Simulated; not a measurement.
# SSeTa, PBE: a self-consistent calculation at fixed positions

Program: an electronic-structure code (development build), plane waves with its own PAW datasets. The cell is a crystal's, with a point defect. It was generated, and needn't be a real material.

## Input

Lengths are in Å, energies in eV and positions fractional. Keys for the starting density, mixing and convergence are left out.

```yaml
crystal:
  lattice:
    - [3.437644, -0.008384, -0.02975]
    - [-1.726083, 3.017416, 0.022397]
    - [-0.050585, -1.992631, 6.48337]
  atoms:
    - { symbol: S, position: [0.26405, 0.522242, 0.744199] }
    - { symbol: Se, position: [0.755266, 0.496347, 0.262965] }
    - { symbol: Ta, position: [0.040976, 0.053502, 0.002298] }
kpoints:
  mp_grid: { grid: [6, 6, 3], shift: [0.5, 0.0, 0.5] }
magnetization:
  spin_polarized: false
scf:
  occupations: { method: fermi_dirac }
  lower_state_search: "off"
hamiltonian:
  pseudopotentials: { kind: paw }
  xc: pbe
basis:
  ecutwfc: 420
```

## Result

- Free energy: -16305.8598 eV per cell, -5435.2866 eV per atom (its zero depends on the PAW datasets)
- Energy extrapolated to zero smearing: -16305.8321 eV per cell
- Valence electrons: 35
- k-points at the start of the run: 54
- Spin: not polarised

Electrons near each atom are the smooth valence density's integral over a sphere (radii in Å: S 1.32, Se 1.40, Ta 1.40). The spheres may overlap, only waves up to 11 Å⁻¹ are summed, and the values aren't ionic charges.

| Atom | Electrons |
|---|---|
| S 1 | 5.29 |
| Se 2 | 15.12 |
| Ta 3 | 11.08 |

Long-wave Fourier components of the smooth valence density, as the integral over the cell of the density times exp(-iG·r), in electrons:

| h k l | d, Å | Re | Im |
|---|---|---|---|
| 0 0 1 | 6.488 | 9.54 | -9.61 |
| 0 0 2 | 3.244 | -7.21 | 1.38 |
| 0 1 -1 | 2.975 | 7.68 | -10.3 |
| 1 -1 0 | 2.965 | 5.65 | -7.72 |
| 1 0 0 | 2.940 | 6.25 | 6.59 |
| 0 1 0 | 2.882 | -7.16 | -1.98 |
| 1 0 -1 | 2.859 | -6.96 | -1.70 |
| 1 -1 1 | 2.846 | -6.69 | 1.62 |
| 1 -1 -1 | 2.569 | 16.9 | 0.80 |
| 0 1 -2 | 2.556 | 16.4 | -0.17 |
| 1 0 1 | 2.527 | 16.3 | -2.60 |
| 0 1 1 | 2.388 | 4.72 | 5.96 |
| 1 0 -2 | 2.380 | 5.94 | -8.64 |
| 1 -1 2 | 2.353 | 6.68 | 7.60 |

This state isn't known to be the ground state.
